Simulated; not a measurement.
# KCoF3, r2SCAN: a self-consistent calculation at fixed positions

Program: an electronic-structure code (development build), plane waves with its own PAW datasets. The cell is a known structure type with other elements put in, then strained and with its atoms displaced. It was generated, and needn't be a real material.

## Input

Lengths are in Å, energies in eV and positions fractional. Keys for the starting density, mixing and convergence are left out.

```yaml
crystal:
  lattice:
    - [4.006186, 0.090317, 0.102302]
    - [0.090317, 3.898316, 0.03544]
    - [0.102302, 0.03544, 3.950057]
  atoms:
    - { symbol: K, position: [0.493906, 0.491149, 0.440864] }
    - { symbol: Co, position: [0.006996, 0.021322, 0.009569] }
    - { symbol: F, position: [0.499217, 0.052426, 0.018326] }
    - { symbol: F, position: [0.975947, 0.49639, 0.030233] }
    - { symbol: F, position: [0.990797, 0.994232, 0.539512] }
kpoints:
  mp_grid: { grid: [5, 5, 5], shift: [0.5, 0.5, 0.0] }
magnetization:
  spin_polarized: false
scf:
  occupations: { method: fermi_dirac, width: 0.0502 }
  lower_state_search: "off"
hamiltonian:
  pseudopotentials: { kind: paw }
  xc: r2scan
basis:
  ecutwfc: 500
```

## Result

- Free energy: -9105.7657 eV per cell, -1821.1531 eV per atom (its zero depends on the PAW datasets)
- Energy extrapolated to zero smearing: -9105.7524 eV per cell
- Valence electrons: 47
- k-points at the start of the run: 63
- Spin: not polarised

Electrons near each atom are the smooth valence density's integral over a sphere (radii in Å: K 1.40, Co 1.39, F 0.96). The spheres may overlap, only waves up to 11 Å⁻¹ are summed, and the values aren't ionic charges.

| Atom | Electrons |
|---|---|
| K 1 | 7.90 |
| Co 2 | 17.09 |
| F 3 | 6.76 |
| F 4 | 6.78 |
| F 5 | 6.77 |

Long-wave Fourier components of the smooth valence density, as its integral over the cell times exp(-iG·r), in electrons:

| h k l | d, Å | Re | Im |
|---|---|---|---|
| 1 0 0 | 3.999 | 13.8 | 0.40 |
| 0 0 1 | 3.946 | 14.3 | -3.45 |
| 0 1 0 | 3.895 | 13.4 | -4.10 |
| 1 0 1 | 2.883 | 11.4 | 2.08 |
| 1 1 0 | 2.855 | 11.8 | -0.43 |
| 0 1 1 | 2.795 | 10.5 | -0.66 |
| 0 1 -1 | 2.750 | 11.3 | -6.04 |
| 1 0 -1 | 2.740 | 11.0 | -1.78 |
| 1 -1 0 | 2.729 | 11.6 | -1.28 |
| 1 1 1 | 2.368 | -6.43 | -1.53 |
| 1 -1 1 | 2.270 | -6.15 | -0.62 |
| 1 1 -1 | 2.262 | -5.86 | -2.47 |
| 1 -1 -1 | 2.221 | -5.41 | -1.62 |
| 2 0 0 | 2.000 | 24.3 | 1.06 |

This state isn't known to be the ground state.
